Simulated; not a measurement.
# Li4Cr2Br8, BLYP: a self-consistent calculation at fixed positions

Program: an electronic-structure code (development build), plane waves with its own PAW datasets. The cell is a known structure type with other elements put in, then strained and with its atoms displaced. It was generated, and needn't be a real material.

## Input

Lengths are in Å, energies in eV and positions fractional. Keys for the starting density, mixing and convergence are left out.

```yaml
crystal:
  lattice:
    - [-7.679479, -0.010184, 0.028124]
    - [3.489569, -4.049385, 5.327452]
    - [-3.527989, 3.945975, 5.27655]
  atoms:
    - { symbol: Li, position: [0.756255, 0.825078, 0.79957] }
    - { symbol: Li, position: [0.243559, 0.164901, 0.185448] }
    - { symbol: Li, position: [0.989487, 0.494665, 0.510044] }
    - { symbol: Li, position: [0.478449, 0.503486, 0.510433] }
    - { symbol: Cr, position: [0.491318, 0.995668, 0.496391] }
    - { symbol: Cr, position: [0.003492, 0.490704, 0.010493] }
    - { symbol: Br, position: [0.992684, 0.271668, 0.74242] }
    - { symbol: Br, position: [0.498965, 0.736515, 0.263835] }
    - { symbol: Br, position: [0.998139, 0.740211, 0.255828] }
    - { symbol: Br, position: [0.502441, 0.243476, 0.71824] }
    - { symbol: Br, position: [0.003248, 0.246764, 0.250581] }
    - { symbol: Br, position: [0.499054, 0.279971, 0.271514] }
    - { symbol: Br, position: [0.968632, 0.714778, 0.762777] }
    - { symbol: Br, position: [0.500183, 0.749886, 0.7261] }
kpoints:
  mp_grid: { grid: [3, 3, 3], shift: [0.5, 0.0, 0.5] }
magnetization:
  spin_polarized: false
scf:
  occupations: { method: cold, width: 0.1297 }
  lower_state_search: "off"
hamiltonian:
  pseudopotentials: { kind: paw }
  xc: blyp
basis:
  ecutwfc: 420
```

## Result

- Free energy: -29957.8481 eV per cell, -2139.8463 eV per atom (its zero depends on the PAW datasets)
- Energy extrapolated to zero smearing: -29957.8145 eV per cell
- Valence electrons: 96
- k-points at the start of the run: 14
- Spin: not polarised

Electrons near each atom are the smooth valence density's integral over a sphere (radii in Å: Li 1.40, Cr 1.40, Br 1.40). The spheres may overlap, only waves up to 11 Å⁻¹ are summed, and the values aren't ionic charges.

| Atom | Electrons |
|---|---|
| Li 1 | 3.38 |
| Li 2 | 3.36 |
| Li 3 | 2.76 |
| Li 4 | 2.87 |
| Cr 5 | 12.93 |
| Cr 6 | 12.90 |
| Br 7 | 6.14 |
| Br 8 | 6.13 |
| Br 9 | 6.12 |
| Br 10 | 6.14 |
| Br 11 | 6.19 |
| Br 12 | 6.18 |
| Br 13 | 6.19 |
| Br 14 | 6.20 |

Long-wave Fourier components of the smooth valence density, as its integral over the cell times exp(-iG·r), in electrons:

| h k l | d, Å | Re | Im |
|---|---|---|---|
| 0 1 0 | 6.448 | -6.23 | -0.34 |
| 0 0 1 | 6.329 | -6.58 | -0.85 |
| 1 0 1 | 6.222 | 21.8 | -0.11 |
| 1 -1 0 | 6.188 | -20.4 | 0.81 |
| 1 0 0 | 5.778 | 0.11 | 0.20 |
| 1 -1 1 | 5.314 | -0.28 | -0.71 |
| 0 1 1 | 5.301 | -21.7 | -0.05 |
| 0 1 -1 | 4.002 | -13.3 | -0.35 |
| 1 1 1 | 3.942 | -3.16 | -1.92 |
| 1 -1 -1 | 3.871 | 2.84 | 1.88 |
| 2 -1 1 | 3.826 | -20.8 | 1.48 |
| 1 -2 0 | 3.770 | 3.25 | -1.22 |
| 1 0 2 | 3.736 | -3.50 | -2.45 |
| 1 1 0 | 3.494 | -25.1 | -1.64 |

This state isn't known to be the ground state.
